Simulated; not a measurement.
# Ho2Nb2O8, a composed functional: a self-consistent calculation at fixed positions

Program: an electronic-structure code (development build), plane waves with its own PAW datasets. The cell matches entry 7707607 of the Crystallography Open Database, at 1.013 times its volume per atom.

## Input

Lengths are in Å, energies in eV and positions fractional. Keys for the starting density, mixing and convergence are left out.

```yaml
crystal:
  lattice:
    - [-0.405292, 0.0, 5.079119]
    - [5.324307, 0.0, 0.0]
    - [2.459507, 5.501382, 2.53956]
  atoms:
    - { symbol: Ho, position: [0.87901, 0.12901, 0.24198] }
    - { symbol: Ho, position: [0.12099, 0.87099, 0.75802] }
    - { symbol: Nb, position: [0.35628, 0.60628, 0.28744] }
    - { symbol: Nb, position: [0.64372, 0.39372, 0.71256] }
    - { symbol: O, position: [0.49157, 0.28591, 0.43614] }
    - { symbol: O, position: [0.07229, 0.77795, 0.43614] }
    - { symbol: O, position: [0.50843, 0.71409, 0.56386] }
    - { symbol: O, position: [0.92771, 0.22205, 0.56386] }
    - { symbol: O, position: [0.78732, 0.44772, 0.9203] }
    - { symbol: O, position: [0.29238, 0.13198, 0.9203] }
    - { symbol: O, position: [0.21268, 0.55228, 0.0797] }
    - { symbol: O, position: [0.70762, 0.86802, 0.0797] }
kpoints:
  mp_grid: { grid: [4, 4, 3], shift: [0.5, 0.5, 0.0] }
magnetization:
  spin_polarized: false
scf:
  occupations: { method: gaussian, width: 0.0893 }
  lower_state_search: standard
hamiltonian:
  pseudopotentials: { kind: paw }
  xc: { exchange: r2scan, correlation: pbesol }
basis:
  ecutwfc: 500
```

## Result

- Free energy: -36398.3566 eV per cell, -3033.1964 eV per atom (its zero depends on the PAW datasets)
- Energy extrapolated to zero smearing: -36398.2421 eV per cell
- Valence electrons: 116
- k-points at the start of the run: 24
- Spin: not polarised

Electrons near each atom are the smooth valence density's integral over a sphere (radii in Å: Ho 1.40, Nb 1.40, O 0.95). The spheres may overlap, only waves up to 11 Å⁻¹ are summed, and the values aren't ionic charges.

| Atom | Electrons |
|---|---|
| Ho 1 | 18.82 |
| Ho 2 | 18.82 |
| Nb 3 | 12.14 |
| Nb 4 | 12.14 |
| O 5 | 5.81 |
| O 6 | 5.81 |
| O 7 | 5.81 |
| O 8 | 5.81 |
| O 9 | 5.82 |
| O 10 | 5.82 |
| O 11 | 5.82 |
| O 12 | 5.82 |

Long-wave Fourier components of the smooth valence density, as its integral over the cell times exp(-iG·r), in electrons:

| h k l | d, Å | Re | Im |
|---|---|---|---|
| 0 0 1 | 5.501 | -3.87 | 0.00 |
| 0 1 1 | 4.780 | -5.02 | 0.00 |
| 0 1 0 | 4.780 | 5.03 | 0.00 |
| 1 0 0 | 4.612 | 11.4 | 0.00 |
| 1 0 1 | 4.612 | 11.4 | 0.00 |
| 1 -1 -1 | 3.140 | -41.7 | 0.00 |
| 1 -1 1 | 3.140 | 41.7 | 0.00 |
| 0 1 2 | 3.017 | -8.39 | 0.00 |
| 0 1 -1 | 3.017 | 8.39 | 0.00 |
| 1 0 -1 | 2.973 | -3.25 | 0.00 |
| 1 0 2 | 2.973 | -3.24 | 0.00 |
| 1 1 0 | 2.972 | 39.1 | 0.00 |
| 1 1 2 | 2.972 | -39.1 | 0.00 |
| 0 0 2 | 2.751 | -14.8 | 0.00 |

This state isn't known to be the ground state.
